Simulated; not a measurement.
# Rb2PtBr6, a composed functional: a self-consistent calculation at fixed positions

Program: an electronic-structure code (development build), plane waves with its own PAW datasets. The cell is a known structure type with other elements put in, then strained and with its atoms displaced. It was generated, and needn't be a real material.

## Input

Lengths are in Å, energies in eV and positions fractional. Keys for the starting density, mixing and convergence are left out.

```yaml
crystal:
  lattice:
    - [-0.035562, 5.203932, 5.052834]
    - [5.128753, -0.127304, 5.144576]
    - [5.0708, 5.237721, -0.069351]
  atoms:
    - { symbol: Rb, position: [0.221759, 0.2259, 0.314101] }
    - { symbol: Rb, position: [0.764017, 0.71843, 0.738262] }
    - { symbol: Pt, position: [0.981824, 0.034348, 0.981545] }
    - { symbol: Br, position: [0.741639, 0.23914, 0.241714] }
    - { symbol: Br, position: [0.216695, 0.788519, 0.279129] }
    - { symbol: Br, position: [0.213392, 0.786063, 0.719738] }
    - { symbol: Br, position: [0.779258, 0.24137, 0.7577] }
    - { symbol: Br, position: [0.271921, 0.221842, 0.749858] }
    - { symbol: Br, position: [0.70675, 0.788302, 0.314842] }
kpoints:
  mp_grid: { grid: [3, 3, 3], shift: [0.5, 0.5, 0.0] }
magnetization:
  spin_polarized: false
scf:
  occupations: { method: fermi_dirac, width: 0.0736 }
  lower_state_search: "off"
hamiltonian:
  pseudopotentials: { kind: paw }
  xc: { exchange: { pbe: 0.33, b88: 0.67 }, correlation: lyp }
basis:
  ecutwfc: 420
```

## Result

- Free energy: -35839.4387 eV per cell, -3982.1599 eV per atom (its zero depends on the PAW datasets)
- Energy extrapolated to zero smearing: -35839.4372 eV per cell
- Valence electrons: 78
- k-points at the start of the run: 14
- Spin: not polarised

Electrons near each atom are the smooth valence density's integral over a sphere (radii in Å: Rb 1.40, Pt 1.40, Br 1.40). The spheres may overlap, only waves up to 11 Å⁻¹ are summed, and the values aren't ionic charges.

| Atom | Electrons |
|---|---|
| Rb 1 | 7.47 |
| Rb 2 | 7.47 |
| Pt 3 | 17.03 |
| Br 4 | 6.16 |
| Br 5 | 6.03 |
| Br 6 | 6.07 |
| Br 7 | 6.30 |
| Br 8 | 6.09 |
| Br 9 | 6.03 |

Long-wave Fourier components of the smooth valence density, as its integral over the cell times exp(-iG·r), in electrons:

| h k l | d, Å | Re | Im |
|---|---|---|---|
| 0 1 0 | 6.083 | 20.6 | -3.64 |
| 0 0 1 | 5.993 | 8.39 | 2.69 |
| 1 0 0 | 5.943 | 18.2 | 1.81 |
| 1 1 1 | 5.890 | 19.2 | -0.08 |
| 1 0 1 | 5.282 | 11.4 | 7.37 |
| 1 1 0 | 5.131 | 12.2 | -4.94 |
| 0 1 1 | 5.117 | 10.7 | -6.36 |
| 0 1 -1 | 3.739 | 13.4 | -3.79 |
| 1 -1 0 | 3.708 | 14.4 | 0.98 |
| 1 1 2 | 3.643 | 13.6 | -1.87 |
| 1 2 1 | 3.631 | 14.8 | -1.73 |
| 2 1 1 | 3.625 | 14.6 | 7.18 |
| 1 0 -1 | 3.616 | 14.5 | 0.82 |
| 1 -1 1 | 3.212 | 10.8 | 5.62 |

This state isn't known to be the ground state.
